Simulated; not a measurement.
# H8Ba4, PBE: a self-consistent calculation at fixed positions

Program: an electronic-structure code (development build), plane waves with its own PAW datasets. The cell is strained, with displaced atoms. It was generated, and needn't be a real material.

## Input

Lengths are in Å, energies in eV and positions fractional. Keys for the starting density, mixing and convergence are left out.

```yaml
crystal:
  lattice:
    - [6.811671, 0.038003, -0.029241]
    - [0.023321, 4.140999, -0.024593]
    - [-0.033831, -0.046365, 7.716382]
  atoms:
    - { symbol: H, position: [0.044095, 0.252876, 0.176824] }
    - { symbol: H, position: [0.44713, 0.737455, 0.696253] }
    - { symbol: H, position: [0.538217, 0.21753, 0.325559] }
    - { symbol: H, position: [0.950532, 0.756562, 0.817395] }
    - { symbol: Ba, position: [0.267455, 0.323922, 0.912949] }
    - { symbol: Ba, position: [0.26936, 0.742391, 0.376899] }
    - { symbol: Ba, position: [0.780244, 0.202692, 0.592843] }
    - { symbol: Ba, position: [0.74022, 0.752638, 0.136023] }
    - { symbol: H, position: [0.657173, 0.209804, 0.904672] }
    - { symbol: H, position: [0.863917, 0.727699, 0.431886] }
    - { symbol: H, position: [0.143076, 0.254526, 0.589512] }
    - { symbol: H, position: [0.359536, 0.755948, 0.075195] }
kpoints:
  mp_grid: { grid: [3, 4, 3], shift: [0.0, 0.0, 0.5] }
magnetization:
  spin_polarized: false
scf:
  occupations: { method: fermi_dirac }
  lower_state_search: "off"
hamiltonian:
  pseudopotentials: { kind: paw }
  xc: pbe
basis:
  ecutwfc: 420
```

## Result

- Free energy: -23930.2716 eV per cell, -1994.1893 eV per atom (its zero depends on the PAW datasets)
- Energy extrapolated to zero smearing: -23930.2716 eV per cell
- Valence electrons: 48
- k-points at the start of the run: 19
- Spin: not polarised

Electrons near each atom are the smooth valence density's integral over a sphere (radii in Å: H 0.66, Ba 1.40). The spheres may overlap, only waves up to 11 Å⁻¹ are summed, and the values aren't ionic charges.

| Atom | Electrons |
|---|---|
| H 1 | 0.62 |
| H 2 | 0.60 |
| H 3 | 0.63 |
| H 4 | 0.60 |
| Ba 5 | 7.38 |
| Ba 6 | 7.37 |
| Ba 7 | 7.39 |
| Ba 8 | 7.37 |
| H 9 | 0.63 |
| H 10 | 0.68 |
| H 11 | 0.64 |
| H 12 | 0.69 |

Long-wave Fourier components of the smooth valence density, as its integral over the cell times exp(-iG·r), in electrons:

| h k l | d, Å | Re | Im |
|---|---|---|---|
| 0 0 1 | 7.716 | -0.29 | -2.68 |
| 1 0 0 | 6.811 | -0.69 | -0.07 |
| 1 0 -1 | 5.128 | -2.13 | -3.14 |
| 1 0 1 | 5.085 | -1.86 | -0.80 |
| 0 1 0 | 4.141 | -0.74 | 0.83 |
| 0 0 2 | 3.858 | 3.19 | -0.01 |
| 0 1 -1 | 3.667 | -12.3 | 0.27 |
| 0 1 1 | 3.631 | 7.43 | -0.27 |
| 1 1 0 | 3.556 | 0.35 | 2.46 |
| 1 -1 0 | 3.521 | -0.10 | 4.94 |
| 2 0 0 | 3.406 | -14.4 | 3.26 |
| 1 0 -2 | 3.369 | -12.2 | 0.70 |
| 1 0 2 | 3.345 | 12.7 | -2.42 |
| 1 1 -1 | 3.248 | -7.68 | 0.47 |

This state isn't known to be the ground state.
